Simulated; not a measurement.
# Zn5LaGd2Ir4, PBE: a self-consistent calculation at fixed positions

Program: an electronic-structure code (development build), plane waves with its own PAW datasets. The cell is a stack of two films. It was generated, and needn't be a real material.

## Input

Lengths are in Å, energies in eV and positions fractional. Keys for the starting density, mixing and convergence are left out.

```yaml
crystal:
  lattice:
    - [5.3988, -0.028164, 0.013749]
    - [2.675008, 4.640681, -0.02713]
    - [0.02439, -0.069653, 9.583179]
  atoms:
    - { symbol: Zn, position: [0.557876, 0.493789, 0.104579] }
    - { symbol: Zn, position: [0.817804, 0.847476, 0.123388] }
    - { symbol: La, position: [0.199645, 0.153216, 0.102238] }
    - { symbol: Zn, position: [0.680385, 0.699492, 0.339976] }
    - { symbol: Zn, position: [0.67029, 0.17034, 0.343908] }
    - { symbol: Zn, position: [0.173985, 0.68932, 0.333271] }
    - { symbol: Gd, position: [0.982705, 0.908118, 0.563309] }
    - { symbol: Gd, position: [0.268608, 0.262191, 0.700692] }
    - { symbol: Ir, position: [0.773819, 0.751392, 0.848175] }
    - { symbol: Ir, position: [0.268363, 0.756025, 0.867604] }
    - { symbol: Ir, position: [0.612307, 0.595326, 0.625691] }
    - { symbol: Ir, position: [0.821521, 0.23749, 0.860402] }
kpoints:
  mp_grid: { grid: [4, 4, 2], shift: [0.5, 0.5, 0.5] }
magnetization:
  spin_polarized: false
scf:
  occupations: { method: fermi_dirac }
  lower_state_search: "off"
hamiltonian:
  pseudopotentials: { kind: paw }
  xc: pbe
basis:
  ecutwfc: 420
```

## Result

- Free energy: -89238.9546 eV per cell, -7436.5796 eV per atom (its zero depends on the PAW datasets)
- Energy extrapolated to zero smearing: -89238.0731 eV per cell
- Valence electrons: 175
- k-points at the start of the run: 16
- Spin: not polarised

Electrons near each atom are the smooth valence density's integral over a sphere (radii in Å: Zn 1.40, La 1.40, Gd 1.40, Ir 1.40). The spheres may overlap, only waves up to 11 Å⁻¹ are summed, and the values aren't ionic charges.

| Atom | Electrons |
|---|---|
| Zn 1 | 11.30 |
| Zn 2 | 11.37 |
| La 3 | 8.27 |
| Zn 4 | 11.31 |
| Zn 5 | 11.34 |
| Zn 6 | 11.41 |
| Gd 7 | 16.05 |
| Gd 8 | 15.89 |
| Ir 9 | 16.00 |
| Ir 10 | 15.98 |
| Ir 11 | 15.82 |
| Ir 12 | 16.02 |

Long-wave Fourier components of the smooth valence density, as its integral over the cell times exp(-iG·r), in electrons:

| h k l | d, Å | Re | Im |
|---|---|---|---|
| 0 0 1 | 9.582 | 5.24 | 21.2 |
| 0 0 2 | 4.791 | -18.5 | 8.71 |
| 1 0 0 | 4.691 | 0.66 | 23.9 |
| 0 1 0 | 4.654 | -1.24 | 27.3 |
| 1 1 0 | 4.649 | 18.3 | 2.95 |
| 1 0 1 | 4.233 | 6.93 | 8.69 |
| 0 1 -1 | 4.211 | -6.96 | -2.16 |
| 1 0 -1 | 4.194 | -9.61 | -4.52 |
| 1 1 -1 | 4.188 | -15.7 | -6.41 |
| 1 1 1 | 4.178 | 14.5 | -9.76 |
| 0 1 1 | 4.163 | 4.08 | -4.54 |
| 1 0 2 | 3.372 | -1.06 | 8.23 |
| 0 1 -2 | 3.363 | 17.9 | 1.64 |
| 1 1 -2 | 3.341 | 21.6 | -12.2 |

This state isn't known to be the ground state.
